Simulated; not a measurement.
# Re3Rh7V4, PBE: a self-consistent calculation at fixed positions

Program: an electronic-structure code (development build), plane waves with its own PAW datasets. The cell is a stack of two films. It was generated, and needn't be a real material.

## Input

Lengths are in Å, energies in eV and positions fractional. Keys for the starting density, mixing and convergence are left out.

```yaml
crystal:
  lattice:
    - [2.862948, 0.007975, 0.003733]
    - [-0.009157, -3.293403, -0.020971]
    - [0.027432, 0.134233, 21.222557]
  atoms:
    - { symbol: Re, position: [0.257605, 0.251499, 0.03307] }
    - { symbol: Re, position: [0.290394, 0.259047, 0.16218] }
    - { symbol: Re, position: [0.283824, 0.264163, 0.298644] }
    - { symbol: Rh, position: [0.779196, 0.753157, 0.100616] }
    - { symbol: Rh, position: [0.802762, 0.744868, 0.230347] }
    - { symbol: Rh, position: [0.780713, 0.757974, 0.362298] }
    - { symbol: Rh, position: [0.217909, 0.750681, 0.525495] }
    - { symbol: Rh, position: [0.211985, 0.732364, 0.66173] }
    - { symbol: Rh, position: [0.2418, 0.723348, 0.800712] }
    - { symbol: Rh, position: [0.224695, 0.740547, 0.935967] }
    - { symbol: V, position: [0.735411, 0.242768, 0.45363] }
    - { symbol: V, position: [0.697459, 0.240536, 0.589347] }
    - { symbol: V, position: [0.724357, 0.250874, 0.729312] }
    - { symbol: V, position: [0.722431, 0.228928, 0.871943] }
kpoints:
  mp_grid: { grid: [6, 6, 1], shift: [0.5, 0.0, 0.5] }
magnetization:
  spin_polarized: false
scf:
  occupations: { method: fermi_dirac, width: 0.0959 }
  lower_state_search: "off"
hamiltonian:
  pseudopotentials: { kind: paw }
  xc: pbe
basis:
  ecutwfc: 420
```

## Result

- Free energy: -89072.2687 eV per cell, -6362.3049 eV per atom (its zero depends on the PAW datasets)
- Energy extrapolated to zero smearing: -89071.9509 eV per cell
- Valence electrons: 216
- k-points at the start of the run: 18
- Spin: not polarised

Electrons near each atom are the smooth valence density's integral over a sphere (radii in Å: Re 1.40, Rh 1.40, V 1.40). The spheres may overlap, only waves up to 11 Å⁻¹ are summed, and the values aren't ionic charges.

| Atom | Electrons |
|---|---|
| Re 1 | 13.70 |
| Re 2 | 14.08 |
| Re 3 | 13.93 |
| Rh 4 | 16.96 |
| Rh 5 | 16.86 |
| Rh 6 | 16.62 |
| Rh 7 | 16.50 |
| Rh 8 | 16.47 |
| Rh 9 | 16.44 |
| Rh 10 | 16.43 |
| V 11 | 12.20 |
| V 12 | 12.43 |
| V 13 | 12.37 |
| V 14 | 12.38 |

Long-wave Fourier components of the smooth valence density, as its integral over the cell times exp(-iG·r), in electrons:

| h k l | d, Å | Re | Im |
|---|---|---|---|
| 0 0 1 | 21.221 | 1.85 | -4.48 |
| 0 0 2 | 10.611 | -8.82 | -7.11 |
| 0 0 3 | 7.074 | -5.26 | 4.68 |
| 0 0 4 | 5.305 | -5.15 | -6.96 |
| 0 0 5 | 4.244 | -12.5 | 4.36 |
| 0 0 6 | 3.537 | -0.35 | -2.57 |
| 0 1 0 | 3.293 | -2.76 | 17.8 |
| 0 1 -1 | 3.260 | -0.33 | 1.38 |
| 0 1 1 | 3.248 | -1.59 | -0.97 |
| 0 1 -2 | 3.156 | 5.14 | -4.72 |
| 0 1 2 | 3.134 | 1.50 | -2.96 |
| 0 0 7 | 3.032 | -16.2 | 4.97 |
| 0 1 -3 | 3.000 | 4.26 | 0.40 |
| 0 1 3 | 2.971 | -5.57 | 0.73 |

This state isn't known to be the ground state.
